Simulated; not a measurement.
# Sm2Pd2K2O5, PBEsol: a self-consistent calculation at fixed positions

Program: an electronic-structure code (development build), plane waves with its own PAW datasets. The cell is a crystal's, with a point defect. It was generated, and needn't be a real material.

## Input

Lengths are in Å, energies in eV and positions fractional. Keys for the starting density, mixing and convergence are left out.

```yaml
crystal:
  lattice:
    - [0.013665, 4.011715, 0.052583]
    - [6.598559, -1.983069, 0.062297]
    - [1.780099, -0.088575, -6.966334]
  atoms:
    - { symbol: Sm, position: [0.656285, 0.300712, 0.930594] }
    - { symbol: Sm, position: [0.335234, 0.693831, 0.07486] }
    - { symbol: Pd, position: [0.995559, 0.015541, 0.21487] }
    - { symbol: Pd, position: [0.014882, 0.988181, 0.768652] }
    - { symbol: K, position: [0.352096, 0.710294, 0.573781] }
    - { symbol: K, position: [0.651167, 0.279397, 0.439225] }
    - { symbol: O, position: [0.145535, 0.331269, 0.143422] }
    - { symbol: O, position: [0.505103, 0.977675, 0.814988] }
    - { symbol: O, position: [0.497004, 0.994882, 0.19872] }
    - { symbol: O, position: [0.159561, 0.319622, 0.720205] }
    - { symbol: O, position: [0.839286, 0.692468, 0.280248] }
kpoints:
  mp_grid: { grid: [5, 3, 3], shift: [0.5, 0.0, 0.5] }
magnetization:
  spin_polarized: false
scf:
  occupations: { method: fermi_dirac }
  lower_state_search: "off"
hamiltonian:
  pseudopotentials: { kind: paw }
  xc: pbesol
basis:
  ecutwfc: 420
```

## Result

- Free energy: -35936.3359 eV per cell, -3266.9396 eV per atom (its zero depends on the PAW datasets)
- Energy extrapolated to zero smearing: -35935.5334 eV per cell
- Valence electrons: 116
- k-points at the start of the run: 23
- Spin: not polarised

Electrons near each atom are the smooth valence density's integral over a sphere (radii in Å: Sm 1.40, Pd 1.40, K 1.40, O 0.95). The spheres may overlap, only waves up to 11 Å⁻¹ are summed, and the values aren't ionic charges.

| Atom | Electrons |
|---|---|
| Sm 1 | 13.68 |
| Sm 2 | 13.75 |
| Pd 3 | 17.62 |
| Pd 4 | 17.43 |
| K 5 | 7.91 |
| K 6 | 7.88 |
| O 7 | 5.61 |
| O 8 | 5.65 |
| O 9 | 5.67 |
| O 10 | 5.55 |
| O 11 | 5.55 |

Long-wave Fourier components of the smooth valence density, as its integral over the cell times exp(-iG·r), in electrons:

| h k l | d, Å | Re | Im |
|---|---|---|---|
| 0 0 1 | 6.988 | 21.7 | -4.19 |
| 0 1 0 | 6.421 | 24.2 | -4.43 |
| 0 1 1 | 5.402 | 11.4 | -0.92 |
| 0 1 -1 | 4.256 | -3.65 | -4.50 |
| 1 0 0 | 3.843 | 7.22 | -5.10 |
| 1 -1 0 | 3.814 | 3.49 | 5.49 |
| 0 0 2 | 3.494 | -21.7 | -7.58 |
| 1 -1 -1 | 3.490 | -5.06 | 4.04 |
| 1 0 1 | 3.433 | 1.35 | -4.90 |
| 0 1 2 | 3.425 | -18.1 | 0.54 |
| 1 0 -1 | 3.305 | -4.39 | -0.60 |
| 1 -1 1 | 3.222 | -1.33 | 1.55 |
| 0 2 1 | 3.218 | -8.99 | 5.01 |
| 0 2 0 | 3.211 | -0.11 | 4.59 |

This state isn't known to be the ground state.
